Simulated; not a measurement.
# Cu2Bi4S8K2, a composed functional: a self-consistent calculation at fixed positions

Program: an electronic-structure code (development build), plane waves with its own PAW datasets. The cell is strained, with displaced atoms. It was generated, and needn't be a real material.

## Input

Lengths are in Å, energies in eV and positions fractional. Keys for the starting density, mixing and convergence are left out.

```yaml
crystal:
  lattice:
    - [4.061781, -0.008392, -0.009471]
    - [2.045238, -6.949299, -0.002542]
    - [0.033534, 0.004543, -14.41297]
  atoms:
    - { symbol: Cu, position: [0.115061, 0.682496, 0.512417] }
    - { symbol: Cu, position: [0.814996, 0.307592, 0.017082] }
    - { symbol: Bi, position: [0.341417, 0.245094, 0.836343] }
    - { symbol: Bi, position: [0.612145, 0.762664, 0.329868] }
    - { symbol: S, position: [0.248029, 0.491288, 0.375606] }
    - { symbol: S, position: [0.802042, 0.511091, 0.862881] }
    - { symbol: S, position: [0.222438, 0.464845, 0.646587] }
    - { symbol: S, position: [0.704171, 0.541021, 0.14696] }
    - { symbol: Bi, position: [0.654856, 0.69938, 0.699265] }
    - { symbol: Bi, position: [0.332968, 0.300755, 0.213967] }
    - { symbol: S, position: [0.038344, 0.949277, 0.779406] }
    - { symbol: S, position: [0.977378, 0.050911, 0.271639] }
    - { symbol: K, position: [0.074726, 0.789139, 0.982921] }
    - { symbol: K, position: [0.910372, 0.220634, 0.498546] }
    - { symbol: S, position: [0.393544, 0.143796, 0.009481] }
    - { symbol: S, position: [0.532794, 0.862071, 0.487191] }
kpoints:
  mp_grid: { grid: [5, 3, 2], shift: [0.5, 0.0, 0.0] }
magnetization:
  spin_polarized: false
scf:
  occupations: { method: fermi_dirac }
  lower_state_search: "off"
hamiltonian:
  pseudopotentials: { kind: paw }
  xc: { exchange: { slater: 0.39, b88: 0.61 }, correlation: pbesol }
basis:
  ecutwfc: 420
```

## Result

- Free energy: -72463.7040 eV per cell, -4528.9815 eV per atom (its zero depends on the PAW datasets)
- Energy extrapolated to zero smearing: -72463.7019 eV per cell
- Valence electrons: 164
- k-points at the start of the run: 16
- Spin: not polarised

Electrons near each atom are the smooth valence density's integral over a sphere (radii in Å: Cu 1.40, Bi 1.40, S 1.32, K 1.40). The spheres may overlap, only waves up to 11 Å⁻¹ are summed, and the values aren't ionic charges.

| Atom | Electrons |
|---|---|
| Cu 1 | 18.53 |
| Cu 2 | 18.51 |
| Bi 3 | 12.70 |
| Bi 4 | 12.73 |
| S 5 | 5.31 |
| S 6 | 5.32 |
| S 7 | 5.30 |
| S 8 | 5.23 |
| Bi 9 | 12.66 |
| Bi 10 | 12.64 |
| S 11 | 5.19 |
| S 12 | 5.22 |
| K 13 | 7.83 |
| K 14 | 7.83 |
| S 15 | 5.34 |
| S 16 | 5.44 |

Long-wave Fourier components of the smooth valence density, as its integral over the cell times exp(-iG·r), in electrons:

| h k l | d, Å | Re | Im |
|---|---|---|---|
| 0 0 1 | 14.413 | -0.92 | -0.91 |
| 0 0 2 | 7.206 | 12.4 | 8.08 |
| 0 1 0 | 6.945 | -21.0 | -0.41 |
| 0 1 -1 | 6.258 | 8.70 | -41.1 |
| 0 1 1 | 6.255 | -4.74 | -42.9 |
| 0 1 -2 | 5.002 | -2.88 | -10.4 |
| 0 1 2 | 4.999 | -5.05 | 9.54 |
| 0 0 3 | 4.804 | 0.11 | 1.78 |
| 0 1 -3 | 3.952 | -3.75 | 7.60 |
| 0 1 3 | 3.950 | 6.21 | 7.66 |
| 1 1 0 | 3.903 | -5.57 | 0.14 |
| 1 0 0 | 3.894 | 7.48 | 0.13 |
| 1 1 1 | 3.771 | 5.13 | -15.6 |
| 1 0 1 | 3.764 | -2.10 | 18.1 |

This state isn't known to be the ground state.
